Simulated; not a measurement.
# Pt2Bi2, PBEsol: a self-consistent calculation at fixed positions

Program: an electronic-structure code (development build), plane waves with its own PAW datasets. The cell is strained, with displaced atoms. It was generated, and needn't be a real material.

## Input

Lengths are in Å, energies in eV and positions fractional. Keys for the starting density, mixing and convergence are left out.

```yaml
crystal:
  lattice:
    - [4.424787, 0.072303, 0.035498]
    - [-2.149777, 3.811983, -0.058356]
    - [0.045164, -0.059657, 5.722872]
  atoms:
    - { symbol: Pt, position: [0.999357, 0.976907, 0.004844] }
    - { symbol: Pt, position: [0.992134, 0.992938, 0.494541] }
    - { symbol: Bi, position: [0.333201, 0.654025, 0.25748] }
    - { symbol: Bi, position: [0.69751, 0.327461, 0.753647] }
kpoints:
  mp_grid: { grid: [5, 5, 3], shift: [0.5, 0.5, 0.5] }
magnetization:
  spin_polarized: false
scf:
  occupations: { method: gaussian, width: 0.0236 }
  lower_state_search: "off"
hamiltonian:
  pseudopotentials: { kind: paw }
  xc: pbesol
basis:
  ecutwfc: 420
```

## Result

- Free energy: -49252.3291 eV per cell, -12313.0823 eV per atom (its zero depends on the PAW datasets)
- Energy extrapolated to zero smearing: -49252.3287 eV per cell
- Valence electrons: 66
- k-points at the start of the run: 38
- Spin: not polarised

Electrons near each atom are the smooth valence density's integral over a sphere (radii in Å: Pt 1.40, Bi 1.40). The spheres may overlap, only waves up to 11 Å⁻¹ are summed, and the values aren't ionic charges.

| Atom | Electrons |
|---|---|
| Pt 1 | 16.93 |
| Pt 2 | 16.95 |
| Bi 3 | 12.78 |
| Bi 4 | 12.78 |

Long-wave Fourier components of the smooth valence density, as its integral over the cell times exp(-iG·r), in electrons:

| h k l | d, Å | Re | Im |
|---|---|---|---|
| 0 0 1 | 5.721 | -0.29 | -1.00 |
| 1 0 0 | 3.890 | 18.2 | 1.50 |
| 0 1 0 | 3.846 | 15.9 | 1.88 |
| 1 -1 0 | 3.781 | 15.0 | -0.07 |
| 0 1 -1 | 3.224 | -14.5 | 0.58 |
| 1 0 1 | 3.222 | -15.1 | 0.72 |
| 1 0 -1 | 3.211 | 15.4 | -0.72 |
| 1 -1 1 | 3.191 | 13.5 | -5.03 |
| 0 1 1 | 3.161 | 14.2 | 0.75 |
| 1 -1 -1 | 3.119 | -13.3 | 0.67 |
| 0 0 2 | 2.861 | 5.89 | 1.13 |
| 0 1 -2 | 2.319 | 22.0 | 2.24 |
| 1 -1 2 | 2.309 | 21.7 | -2.35 |
| 1 0 2 | 2.308 | 20.8 | -0.30 |

This state isn't known to be the ground state.
